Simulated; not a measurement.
# Ge2Zr2O8, PBE with spin-orbit coupling: a self-consistent calculation at fixed positions

Program: an electronic-structure code (development build), plane waves with its own PAW datasets. The cell is a known structure type with other elements put in, at an estimated volume. It was generated, and needn't be a real material.

## Input

Lengths are in Å, energies in eV and positions fractional. Keys for the starting density, mixing and convergence are left out.

```yaml
crystal:
  lattice:
    - [-3.335219, 3.335219, 3.013073]
    - [3.335219, -3.335219, 3.013073]
    - [3.335219, 3.335219, -3.013073]
  atoms:
    - { symbol: Ge, position: [0.375, 0.625, 0.75] }
    - { symbol: Ge, position: [0.625, 0.375, 0.25] }
    - { symbol: Zr, position: [0.875, 0.125, 0.75] }
    - { symbol: Zr, position: [0.125, 0.875, 0.25] }
    - { symbol: O, position: [0.2627, 0.1963, 0.0664] }
    - { symbol: O, position: [0.1963, 0.6299, 0.9336] }
    - { symbol: O, position: [0.6299, 0.1963, 0.4336] }
    - { symbol: O, position: [0.1963, 0.2627, 0.5664] }
    - { symbol: O, position: [0.7373, 0.8037, 0.9336] }
    - { symbol: O, position: [0.8037, 0.7373, 0.4336] }
    - { symbol: O, position: [0.3701, 0.8037, 0.5664] }
    - { symbol: O, position: [0.8037, 0.3701, 0.0664] }
kpoints:
  mp_grid: { grid: [4, 4, 4], shift: [0.5, 0.5, 0.5] }
magnetization:
  noncollinear: true
  spin_orbit: true
scf:
  occupations: { method: fermi_dirac, width: 0.0188 }
hamiltonian:
  pseudopotentials: { kind: paw_fr }
  xc: pbe
basis:
  ecutwfc: 420
```

## Result

- Free energy: -21506.7525 eV per cell, -1792.2294 eV per atom (its zero depends on the PAW datasets)
- Energy extrapolated to zero smearing: -21506.7525 eV per cell
- Valence electrons: 100
- k-points at the start of the run: 11
- Spin: spinor wavefunctions, with every site's spin moment under 0.01 μB

Electrons near each atom are the smooth valence density's integral over a sphere (radii in Å: Ge 1.40, Zr 1.40, O 0.95). The spheres may overlap, only waves up to 11 Å⁻¹ are summed, and the values aren't ionic charges.

| Atom | Electrons |
|---|---|
| Ge 1 | 16.93 |
| Ge 2 | 16.93 |
| Zr 3 | 10.11 |
| Zr 4 | 10.11 |
| O 5 | 5.92 |
| O 6 | 5.92 |
| O 7 | 5.92 |
| O 8 | 5.92 |
| O 9 | 5.92 |
| O 10 | 5.92 |
| O 11 | 5.92 |
| O 12 | 5.92 |

Long-wave Fourier components of the smooth valence density, as the integral over the cell of the density times exp(-iG·r), in electrons:

| h k l | d, Å | Re | Im |
|---|---|---|---|
| 0 1 -1 | 4.472 | 5.49 | 0.00 |
| 1 0 0 | 4.472 | -5.49 | 0.00 |
| 0 1 0 | 4.472 | -5.49 | 0.00 |
| 1 0 -1 | 4.472 | -5.49 | 0.00 |
| 1 -1 1 | 3.335 | -39.2 | 0.00 |
| 1 -1 -1 | 3.335 | 39.2 | 0.00 |
| 0 1 1 | 2.674 | -15.6 | 0.00 |
| 0 1 -2 | 2.674 | 15.6 | 0.00 |
| 1 0 1 | 2.674 | 15.6 | 0.00 |
| 1 0 -2 | 2.674 | 15.6 | 0.00 |
| 1 -2 0 | 2.674 | 15.6 | 0.00 |
| 1 -2 1 | 2.674 | 15.6 | 0.00 |
| 2 -1 0 | 2.674 | 15.6 | 0.00 |
| 2 -1 -1 | 2.674 | -15.6 | 0.00 |

This state isn't known to be the ground state.
